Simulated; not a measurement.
# Cu2Al2Br8, r2SCAN: a self-consistent calculation at fixed positions

Program: an electronic-structure code (development build), plane waves with its own PAW datasets. The cell is a slab in vacuum. It was generated, and needn't be a real material.

## Input

Lengths are in Å, energies in eV and positions fractional. Keys for the starting density, mixing and convergence are left out.

```yaml
crystal:
  lattice:
    - [11.878348, 0.0, 0.0]
    - [0.100992, -5.862379, 0.0]
    - [0.0, 0.0, 20.60782705]
  atoms:
    - { symbol: Cu, position: [0.543538, 0.538747, 0.43880662] }
    - { symbol: Cu, position: [0.15423, 0.537042, 0.55756833] }
    - { symbol: Al, position: [0.357347, 0.052593, 0.50159485] }
    - { symbol: Al, position: [0.863865, 0.537336, 0.5050486] }
    - { symbol: Br, position: [0.506415, 0.279528, 0.53436712] }
    - { symbol: Br, position: [0.813159, 0.302458, 0.58745035] }
    - { symbol: Br, position: [0.404728, 0.803551, 0.41704667] }
    - { symbol: Br, position: [0.714009, 0.776644, 0.46949363] }
    - { symbol: Br, position: [0.314057, 0.814421, 0.58753536] }
    - { symbol: Br, position: [0.9999, 0.785356, 0.53666618] }
    - { symbol: Br, position: [0.208276, 0.293136, 0.47118669] }
    - { symbol: Br, position: [0.895543, 0.268835, 0.41246464] }
kpoints:
  mp_grid: { grid: [2, 3, 1], shift: [0.5, 0.0, 0.0] }
magnetization:
  spin_polarized: false
scf:
  occupations: { method: methfessel_paxton, width: 0.0213 }
  lower_state_search: "off"
hamiltonian:
  pseudopotentials: { kind: paw }
  xc: r2scan
efield:
  axis: 3
  dipole_correction: true
  amplitude: 0.051
basis:
  ecutwfc: 500
```

## Result

- Free energy: -36696.0654 eV per cell, -3058.0054 eV per atom (its zero depends on the PAW datasets)
- Energy extrapolated to zero smearing: -36696.0654 eV per cell
- Valence electrons: 100
- k-points at the start of the run: 3
- Spin: not polarised

Electrons near each atom are the smooth valence density's integral over a sphere (radii in Å: Cu 1.40, Al 1.40, Br 1.40). The spheres may overlap, only waves up to 11 Å⁻¹ are summed, and the values aren't ionic charges.

| Atom | Electrons |
|---|---|
| Cu 1 | 18.31 |
| Cu 2 | 18.34 |
| Al 3 | 2.33 |
| Al 4 | 2.28 |
| Br 5 | 6.15 |
| Br 6 | 6.15 |
| Br 7 | 6.22 |
| Br 8 | 6.15 |
| Br 9 | 6.17 |
| Br 10 | 6.20 |
| Br 11 | 6.18 |
| Br 12 | 6.07 |

Long-wave Fourier components of the smooth valence density, as its integral over the cell times exp(-iG·r), in electrons:

| h k l | d, Å | Re | Im |
|---|---|---|---|
| 0 0 1 | 20.608 | -91.3 | 0.34 |
| 1 0 0 | 11.877 | -7.14 | -9.44 |
| 0 0 2 | 10.304 | 68.1 | -0.60 |
| 1 0 1 | 10.290 | 14.0 | 19.2 |
| 1 0 -1 | 10.290 | -0.85 | -1.34 |
| 1 0 2 | 7.783 | -18.5 | -26.3 |
| 1 0 -2 | 7.783 | 8.51 | 11.4 |
| 0 0 3 | 6.869 | -37.6 | 0.74 |
| 1 0 3 | 5.946 | 19.9 | 29.5 |
| 1 0 -3 | 5.946 | -14.6 | -19.3 |
| 2 0 0 | 5.938 | 4.91 | -8.74 |
| 0 1 0 | 5.862 | -32.8 | 7.65 |
| 2 0 1 | 5.706 | -2.19 | 0.56 |
| 2 0 -1 | 5.706 | -7.44 | 19.1 |

This state isn't known to be the ground state.
